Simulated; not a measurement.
# Rh3Sc, PBE with spin-orbit coupling: a self-consistent calculation at fixed positions

Program: an electronic-structure code (development build), plane waves with its own PAW datasets. The cell matches entry 2310176 of the Crystallography Open Database, at 0.972 times its volume per atom.

## Input

Lengths are in Å, energies in eV and positions fractional. Keys for the starting density, mixing and convergence are left out.

```yaml
crystal:
  lattice:
    - [3.86266874, 0.0, 0.0]
    - [0.0, 3.86266874, 0.0]
    - [0.0, 0.0, 3.86266874]
  atoms:
    - { symbol: Rh, position: [0.0, 0.5, 0.5], spin: 1, spin_axis: [0.0, 0.0, 1.0] }
    - { symbol: Rh, position: [0.5, 0.0, 0.5], spin: 1, spin_axis: [0.0, 0.0, 1.0] }
    - { symbol: Rh, position: [0.5, 0.5, 0.0], spin: 1, spin_axis: [0.0, 0.0, 1.0] }
    - { symbol: Sc, position: [0.0, 0.0, 0.0] }
kpoints:
  mp_grid: { grid: [5, 5, 5], shift: [0.5, 0.5, 0.5] }
magnetization:
  noncollinear: true
  spin_orbit: true
scf:
  occupations: { method: fermi_dirac }
hamiltonian:
  pseudopotentials: { kind: paw_fr }
  xc: pbe
basis:
  ecutwfc: 420
```

## Result

- Free energy: -21352.3434 eV per cell, -5338.0859 eV per atom (its zero depends on the PAW datasets)
- Energy extrapolated to zero smearing: -21352.2861 eV per cell
- Valence electrons: 62
- k-points at the start of the run: 18
- Spin: spinor wavefunctions, with every site's spin moment under 0.01 μB

Electrons near each atom are the smooth valence density's integral over a sphere (radii in Å: Rh 1.40, Sc 1.40). The spheres may overlap, only waves up to 11 Å⁻¹ are summed, and the values aren't ionic charges.

| Atom | Electrons |
|---|---|
| Rh 1 | 16.44 |
| Rh 2 | 16.44 |
| Rh 3 | 16.44 |
| Sc 4 | 10.00 |

Long-wave Fourier components of the smooth valence density, as its integral over the cell times exp(-iG·r), in electrons:

| h k l | d, Å | Re | Im |
|---|---|---|---|
| 0 0 1 | 3.863 | -5.05 | 0.00 |
| 0 1 0 | 3.863 | -5.05 | 0.00 |
| 1 0 0 | 3.863 | -5.05 | 0.00 |
| 0 1 1 | 2.731 | -4.00 | 0.00 |
| 0 1 -1 | 2.731 | -4.00 | 0.00 |
| 1 0 1 | 2.731 | -4.00 | 0.00 |
| 1 0 -1 | 2.731 | -4.00 | 0.00 |
| 1 1 0 | 2.731 | -4.00 | 0.00 |
| 1 -1 0 | 2.731 | -4.00 | 0.00 |
| 1 1 1 | 2.230 | 28.0 | 0.00 |
| 1 1 -1 | 2.230 | 28.0 | 0.00 |
| 1 -1 1 | 2.230 | 28.0 | 0.00 |
| 1 -1 -1 | 2.230 | 28.0 | 0.00 |
| 0 0 2 | 1.931 | 22.7 | 0.00 |

This state isn't known to be the ground state.
